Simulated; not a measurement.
# Ag7Tm4Ge2, PBE: a self-consistent calculation at fixed positions

Program: an electronic-structure code (development build), plane waves with its own PAW datasets. The cell is a known structure type with other elements put in, then strained and with its atoms displaced. It was generated, and needn't be a real material.

## Input

Lengths are in Å, energies in eV and positions fractional. Keys for the starting density, mixing and convergence are left out.

```yaml
crystal:
  lattice:
    - [6.190422, 0.090789, 0.151734]
    - [-3.016585, 5.420595, -0.185183]
    - [0.167788, -3.827178, 9.359808]
  atoms:
    - { symbol: Ag, position: [0.007386, 0.012386, 0.000721] }
    - { symbol: Tm, position: [0.181275, 0.35527, 0.564223] }
    - { symbol: Tm, position: [0.803359, 0.633521, 0.427474] }
    - { symbol: Ag, position: [0.767627, 0.980036, 0.755916] }
    - { symbol: Ag, position: [0.781364, 0.537436, 0.767674] }
    - { symbol: Ag, position: [0.220305, 0.989202, 0.76025] }
    - { symbol: Ag, position: [0.221099, 0.009129, 0.243142] }
    - { symbol: Ag, position: [0.795375, 0.996983, 0.236893] }
    - { symbol: Ag, position: [0.223476, 0.431919, 0.228265] }
    - { symbol: Ge, position: [0.44371, 0.893158, 0.365541] }
    - { symbol: Ge, position: [0.553146, 0.087377, 0.640005] }
    - { symbol: Tm, position: [0.312654, 0.623117, 0.941712] }
    - { symbol: Tm, position: [0.668441, 0.385567, 0.075861] }
kpoints:
  mp_grid: { grid: [4, 4, 2], shift: [0.5, 0.0, 0.5] }
magnetization:
  spin_polarized: false
scf:
  occupations: { method: fermi_dirac }
  lower_state_search: "off"
hamiltonian:
  pseudopotentials: { kind: paw }
  xc: pbe
basis:
  ecutwfc: 420
```

## Result

- Free energy: -113369.8429 eV per cell, -8720.7571 eV per atom (its zero depends on the PAW datasets)
- Energy extrapolated to zero smearing: -113369.0515 eV per cell
- Valence electrons: 253
- k-points at the start of the run: 16
- Spin: not polarised

Electrons near each atom are the smooth valence density's integral over a sphere (radii in Å: Ag 1.40, Tm 1.40, Ge 1.40). The spheres may overlap, only waves up to 11 Å⁻¹ are summed, and the values aren't ionic charges.

| Atom | Electrons |
|---|---|
| Ag 1 | 18.22 |
| Tm 2 | 20.76 |
| Tm 3 | 20.78 |
| Ag 4 | 18.23 |
| Ag 5 | 18.21 |
| Ag 6 | 18.21 |
| Ag 7 | 18.24 |
| Ag 8 | 18.22 |
| Ag 9 | 18.30 |
| Ge 10 | 13.19 |
| Ge 11 | 13.46 |
| Tm 12 | 20.74 |
| Tm 13 | 20.77 |

Long-wave Fourier components of the smooth valence density, as its integral over the cell times exp(-iG·r), in electrons:

| h k l | d, Å | Re | Im |
|---|---|---|---|
| 0 0 1 | 9.273 | 9.45 | -2.93 |
| 0 1 -1 | 5.400 | 2.14 | -2.62 |
| 1 0 0 | 5.374 | 9.54 | -1.60 |
| 1 -1 0 | 5.159 | 19.7 | -0.21 |
| 1 -1 1 | 5.068 | 12.8 | -9.02 |
| 1 0 -1 | 5.037 | 12.9 | -2.24 |
| 0 1 0 | 5.014 | 16.5 | -0.59 |
| 0 0 2 | 4.636 | -31.4 | -3.05 |
| 0 1 -2 | 4.383 | 2.12 | 0.40 |
| 1 0 1 | 4.339 | -5.14 | -3.05 |
| 1 -1 -1 | 4.101 | -0.91 | 7.43 |
| 1 -1 2 | 3.967 | 6.49 | 3.48 |
| 1 0 -2 | 3.850 | -0.49 | -6.08 |
| 0 1 1 | 3.820 | -2.02 | 2.06 |

This state isn't known to be the ground state.
